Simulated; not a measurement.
# Li4Cu2O4, r2SCAN +U: a self-consistent calculation at fixed positions

Program: an electronic-structure code (development build), plane waves with its own PAW datasets. The cell is a slab in vacuum. It was generated, and needn't be a real material.

## Input

Lengths are in Å, energies in eV and positions fractional. Keys for the starting density, mixing and convergence are left out.

```yaml
crystal:
  lattice:
    - [5.229465, 0.0, 0.0]
    - [0.792098, 2.763762, 0.0]
    - [0.0, 0.0, 22.21482513]
  atoms:
    - { symbol: Li, position: [0.680991, 0.129655, 0.46226354] }
    - { symbol: Li, position: [0.93573, 0.020399, 0.61737264] }
    - { symbol: Li, position: [0.600932, 0.635436, 0.38262737] }
    - { symbol: Li, position: [0.846665, 0.62802, 0.53180056] }
    - { symbol: Cu, position: [0.147859, 0.930291, 0.42668224] }
    - { symbol: Cu, position: [0.395796, 0.872462, 0.58291498] }
    - { symbol: O, position: [0.375541, 0.342766, 0.40301142] }
    - { symbol: O, position: [0.655468, 0.134058, 0.55840181] }
    - { symbol: O, position: [0.887283, 0.601857, 0.45164351] }
    - { symbol: O, position: [0.152021, 0.441724, 0.60473809] }
kpoints:
  mp_grid: { grid: [4, 6, 1], shift: [0.5, 0.0, 0.0] }
magnetization:
  spin_polarized: false
scf:
  occupations: { method: fermi_dirac }
  lower_state_search: "off"
hamiltonian:
  pseudopotentials: { kind: paw }
  xc: r2scan
  hubbard:
    projectors: all-electron-ortho-atomic
    sites: [{ species: Cu, l: d, u_eff: 2.85 }]
efield:
  axis: 3
  dipole_correction: true
basis:
  ecutwfc: 500
```

## Result

- Free energy: -16357.8827 eV per cell, -1635.7883 eV per atom (its zero depends on the PAW datasets)
- Energy extrapolated to zero smearing: -16357.7703 eV per cell
- Valence electrons: 74
- k-points at the start of the run: 12
- Spin: not polarised

Electrons near each atom are the smooth valence density's integral over a sphere (radii in Å: Li 1.40, Cu 1.40, O 0.95). The spheres may overlap, only waves up to 11 Å⁻¹ are summed, and the values aren't ionic charges.

| Atom | Electrons |
|---|---|
| Li 1 | 4.63 |
| Li 2 | 4.04 |
| Li 3 | 3.80 |
| Li 4 | 4.83 |
| Cu 5 | 19.11 |
| Cu 6 | 19.19 |
| O 7 | 5.73 |
| O 8 | 5.76 |
| O 9 | 5.77 |
| O 10 | 5.70 |

Eigenvalues of the Hubbard occupation matrices (for one spin):

- Cu 5 3d: 0.77 0.97 1.00 1.00 1.00
- Cu 6 3d: 0.75 0.97 1.00 1.00 1.00

Long-wave Fourier components of the smooth valence density, as its integral over the cell times exp(-iG·r), in electrons:

| h k l | d, Å | Re | Im |
|---|---|---|---|
| 0 0 1 | 22.215 | -64.4 | 1.50 |
| 0 0 2 | 11.107 | 39.2 | -1.81 |
| 0 0 3 | 7.405 | -7.07 | 0.37 |
| 0 0 4 | 5.554 | -21.5 | 2.45 |
| 1 0 0 | 5.027 | -2.27 | -17.9 |
| 1 0 1 | 4.903 | 1.03 | 8.34 |
| 1 0 -1 | 4.903 | 2.09 | 20.6 |
| 1 0 2 | 4.580 | 1.89 | 6.82 |
| 1 0 -2 | 4.580 | -1.18 | -17.5 |
| 0 0 5 | 4.443 | 39.0 | -5.55 |
| 1 0 3 | 4.159 | -5.90 | -23.6 |
| 1 0 -3 | 4.159 | 0.30 | 11.1 |
| 1 0 4 | 3.727 | 9.69 | 36.7 |
| 1 0 -4 | 3.727 | 0.14 | -3.81 |

This state isn't known to be the ground state.
